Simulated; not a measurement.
# F6Sc2, PBE: a self-consistent calculation at fixed positions

Program: an electronic-structure code (development build), plane waves with its own PAW datasets. The cell is a known structure type with other elements put in, at an estimated volume. It was generated, and needn't be a real material.

## Input

Lengths are in Å, energies in eV and positions fractional. Keys for the starting density, mixing and convergence are left out.

```yaml
crystal:
  lattice:
    - [5.602143, 0.0, 0.0]
    - [-2.801071, 4.851599, 0.0]
    - [-2.801071, 1.617196, 4.68825]
  atoms:
    - { symbol: F, position: [0.8103, 0.75, 0.75] }
    - { symbol: F, position: [0.25, 0.3103, 0.75] }
    - { symbol: F, position: [0.6897, 0.1897, 0.75] }
    - { symbol: F, position: [0.1897, 0.25, 0.25] }
    - { symbol: F, position: [0.75, 0.6897, 0.25] }
    - { symbol: F, position: [0.3103, 0.8103, 0.25] }
    - { symbol: Sc, position: [0.0, 0.0, 0.0] }
    - { symbol: Sc, position: [0.5, 0.5, 0.5] }
kpoints:
  mp_grid: { grid: [4, 4, 4], shift: [0.0, 0.0, 0.0] }
magnetization:
  spin_polarized: false
scf:
  occupations: { method: fermi_dirac }
  lower_state_search: "off"
hamiltonian:
  pseudopotentials: { kind: paw }
  xc: pbe
basis:
  ecutwfc: 420
```

## Result

- Free energy: -9136.8925 eV per cell, -1142.1116 eV per atom (its zero depends on the PAW datasets)
- Energy extrapolated to zero smearing: -9136.8925 eV per cell
- Valence electrons: 64
- k-points at the start of the run: 13
- Spin: not polarised

Electrons near each atom are the smooth valence density's integral over a sphere (radii in Å: F 0.96, Sc 1.40). The spheres may overlap, only waves up to 11 Å⁻¹ are summed, and the values aren't ionic charges.

| Atom | Electrons |
|---|---|
| F 1 | 6.74 |
| F 2 | 6.74 |
| F 3 | 6.74 |
| F 4 | 6.74 |
| F 5 | 6.74 |
| F 6 | 6.74 |
| Sc 7 | 10.06 |
| Sc 8 | 10.06 |

Long-wave Fourier components of the smooth valence density, as its integral over the cell times exp(-iG·r), in electrons:

| h k l | d, Å | Re | Im |
|---|---|---|---|
| 0 1 1 | 3.994 | 25.6 | 0.00 |
| 1 0 -1 | 3.994 | 25.6 | 0.00 |
| 1 -1 0 | 3.994 | 25.6 | 0.00 |
| 1 -1 -2 | 2.847 | 2.72 | 0.00 |
| 0 1 -1 | 2.847 | 2.72 | 0.00 |
| 1 0 1 | 2.847 | 2.72 | 0.00 |
| 1 -2 -1 | 2.801 | -0.22 | 0.00 |
| 1 1 0 | 2.801 | -0.22 | 0.00 |
| 2 -1 -1 | 2.801 | -0.22 | 0.00 |
| 1 -2 -2 | 2.405 | 13.6 | 0.00 |
| 1 1 1 | 2.405 | -13.6 | 0.00 |
| 1 1 -1 | 2.405 | 13.6 | 0.00 |
| 1 -2 0 | 2.405 | -13.6 | 0.00 |
| 2 -1 0 | 2.405 | 13.6 | 0.00 |

This state isn't known to be the ground state.
